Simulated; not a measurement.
# GaHFeBa, a composed functional: a self-consistent calculation at fixed positions

Program: an electronic-structure code (development build), plane waves with its own PAW datasets. The cell is a known structure type with other elements put in, at an estimated volume. It was generated, and needn't be a real material.

## Input

Lengths are in Å, energies in eV and positions fractional. Keys for the starting density, mixing and convergence are left out.

```yaml
crystal:
  lattice:
    - [4.357302, 0.0, 0.0]
    - [-2.178651, 3.773535, 0.0]
    - [0.0, 0.0, 5.149064]
  atoms:
    - { symbol: Ga, position: [0.6667, 0.3333, 0.5877] }
    - { symbol: H, position: [0.6667, 0.3333, 0.9092] }
    - { symbol: Fe, position: [0.3333, 0.6667, 0.4594], spin: 4.0 }
    - { symbol: Ba, position: [0.0, 0.0, 0.0] }
kpoints:
  mp_grid: { grid: [3, 3, 2], shift: [0, 0, 0] }
magnetization:
  spin_polarized: true
scf:
  occupations: { method: fermi_dirac, width: 0.0985 }
hamiltonian:
  pseudopotentials: { kind: paw }
  xc: { preset: r2scan0, exx: 0.297 }
basis:
  ecutwfc: 500
```

## Result

The hybrid ran on the mesh above. Its density was then corrected to a 5×5×4 mesh, by adding the change that an r2SCAN run showed between the two meshes.

- Free energy: -14252.8934 eV per cell, -3563.2233 eV per atom (its zero depends on the PAW datasets)
- Energy extrapolated to zero smearing: -14252.8895 eV per cell
- Valence electrons: 40
- k-points at the start of the run: 8
- Spin: collinear
- Total spin moment of the cell: about 3.0 μB

Electrons near each atom are the smooth valence density's integral over a sphere (radii in Å: Ga 1.40, H 0.66, Fe 1.40, Ba 1.40). The spheres may overlap, only waves up to 11 Å⁻¹ are summed, and the values aren't ionic charges. The spin moments are the program's own, from other spheres that don't overlap.

| Atom | Electrons | Spin moment, μB |
|---|---|---|
| Ga 1 | 12.27 | -0.03 |
| H 2 | 0.70 | -0.02 |
| Fe 3 | 15.09 | 3.47 |
| Ba 4 | 7.39 | -0.09 |

Long-wave Fourier components of the smooth valence density, as its integral over the cell times exp(-iG·r), in electrons:

| h k l | d, Å | Re | Im |
|---|---|---|---|
| 0 0 1 | 5.149 | -15.9 | 2.93 |
| 0 1 0 | 3.773 | -7.01 | 1.36 |
| 1 0 0 | 3.773 | -7.01 | -1.36 |
| 1 -1 0 | 3.773 | -7.01 | 1.36 |
| 0 1 1 | 3.044 | 19.5 | -4.48 |
| 0 1 -1 | 3.044 | 5.65 | -2.16 |
| 1 0 1 | 3.044 | 5.65 | 2.16 |
| 1 0 -1 | 3.044 | 19.5 | 4.48 |
| 1 -1 1 | 3.044 | 19.5 | -4.48 |
| 1 -1 -1 | 3.044 | 5.66 | -2.16 |
| 0 0 2 | 2.575 | 15.5 | -1.87 |
| 1 1 0 | 2.179 | 18.5 | 0.00 |
| 1 -2 0 | 2.179 | 18.5 | 0.00 |
| 2 -1 0 | 2.179 | 18.5 | 0.00 |

This state isn't known to be the ground state.
